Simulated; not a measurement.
# Sr6Ga2N5As, r2SCAN: a self-consistent calculation at fixed positions

Program: an electronic-structure code (development build), plane waves with its own PAW datasets. The cell is a crystal's, with a point defect. It was generated, and needn't be a real material.

## Input

Lengths are in Å, energies in eV and positions fractional. Keys for the starting density, mixing and convergence are left out.

```yaml
crystal:
  lattice:
    - [7.575375, -0.245411, 0.156436]
    - [-4.00022, 7.114425, -0.059086]
    - [0.111592, 0.015759, 5.392776]
  atoms:
    - { symbol: Sr, position: [0.374085, 0.286745, 0.257144] }
    - { symbol: Sr, position: [0.074756, 0.353678, 0.732368] }
    - { symbol: Sr, position: [0.724021, 0.072455, 0.233492] }
    - { symbol: Sr, position: [0.644352, 0.716103, 0.751934] }
    - { symbol: Sr, position: [0.928572, 0.64004, 0.242212] }
    - { symbol: Sr, position: [0.277804, 0.926026, 0.735599] }
    - { symbol: Ga, position: [0.346413, 0.666293, 0.247804] }
    - { symbol: Ga, position: [0.653055, 0.317606, 0.749343] }
    - { symbol: "N", position: [0.083178, 0.392526, 0.230173] }
    - { symbol: "N", position: [0.687494, 0.078349, 0.743181] }
    - { symbol: "N", position: [0.625519, 0.711217, 0.246944] }
    - { symbol: "N", position: [0.924174, 0.603603, 0.754489] }
    - { symbol: As, position: [0.29952, 0.911364, 0.242716] }
    - { symbol: "N", position: [0.409791, 0.309932, 0.74517] }
kpoints:
  mp_grid: { grid: [3, 3, 4], shift: [0.0, 0.0, 0.5] }
magnetization:
  spin_polarized: false
scf:
  occupations: { method: methfessel_paxton, width: 0.1684 }
  lower_state_search: "off"
hamiltonian:
  pseudopotentials: { kind: paw }
  xc: r2scan
basis:
  ecutwfc: 500
```

## Result

- Free energy: -35708.0476 eV per cell, -2550.5748 eV per atom (its zero depends on the PAW datasets)
- Energy extrapolated to zero smearing: -35708.0476 eV per cell
- Valence electrons: 126
- k-points at the start of the run: 18
- Spin: not polarised

Electrons near each atom are the smooth valence density's integral over a sphere (radii in Å: Sr 1.40, Ga 1.40, N 1.02, As 1.40). The spheres may overlap, only waves up to 11 Å⁻¹ are summed, and the values aren't ionic charges.

| Atom | Electrons |
|---|---|
| Sr 1 | 8.10 |
| Sr 2 | 8.08 |
| Sr 3 | 8.16 |
| Sr 4 | 8.06 |
| Sr 5 | 8.24 |
| Sr 6 | 8.24 |
| Ga 7 | 12.57 |
| Ga 8 | 12.57 |
| N 9 | 4.67 |
| N 10 | 4.68 |
| N 11 | 4.73 |
| N 12 | 4.66 |
| As 13 | 14.77 |
| N 14 | 4.82 |

Long-wave Fourier components of the smooth valence density, as its integral over the cell times exp(-iG·r), in electrons:

| h k l | d, Å | Re | Im |
|---|---|---|---|
| 0 1 0 | 6.981 | -4.53 | 4.56 |
| 1 -1 0 | 6.830 | -20.1 | -6.13 |
| 1 0 0 | 6.479 | -17.3 | -7.54 |
| 0 0 1 | 5.389 | 0.58 | -8.58 |
| 1 -1 1 | 4.302 | 11.7 | 5.55 |
| 0 1 1 | 4.282 | 22.3 | -4.88 |
| 0 1 -1 | 4.250 | -22.1 | 7.07 |
| 1 0 1 | 4.226 | -22.8 | 2.93 |
| 1 -1 -1 | 4.163 | -13.2 | -4.68 |
| 1 -2 0 | 4.079 | -11.6 | -2.35 |
| 1 0 -1 | 4.066 | 23.1 | -0.96 |
| 1 1 0 | 3.856 | -2.80 | -5.19 |
| 2 -1 0 | 3.780 | -9.95 | 8.33 |
| 0 2 0 | 3.490 | -14.2 | 6.63 |

This state isn't known to be the ground state.
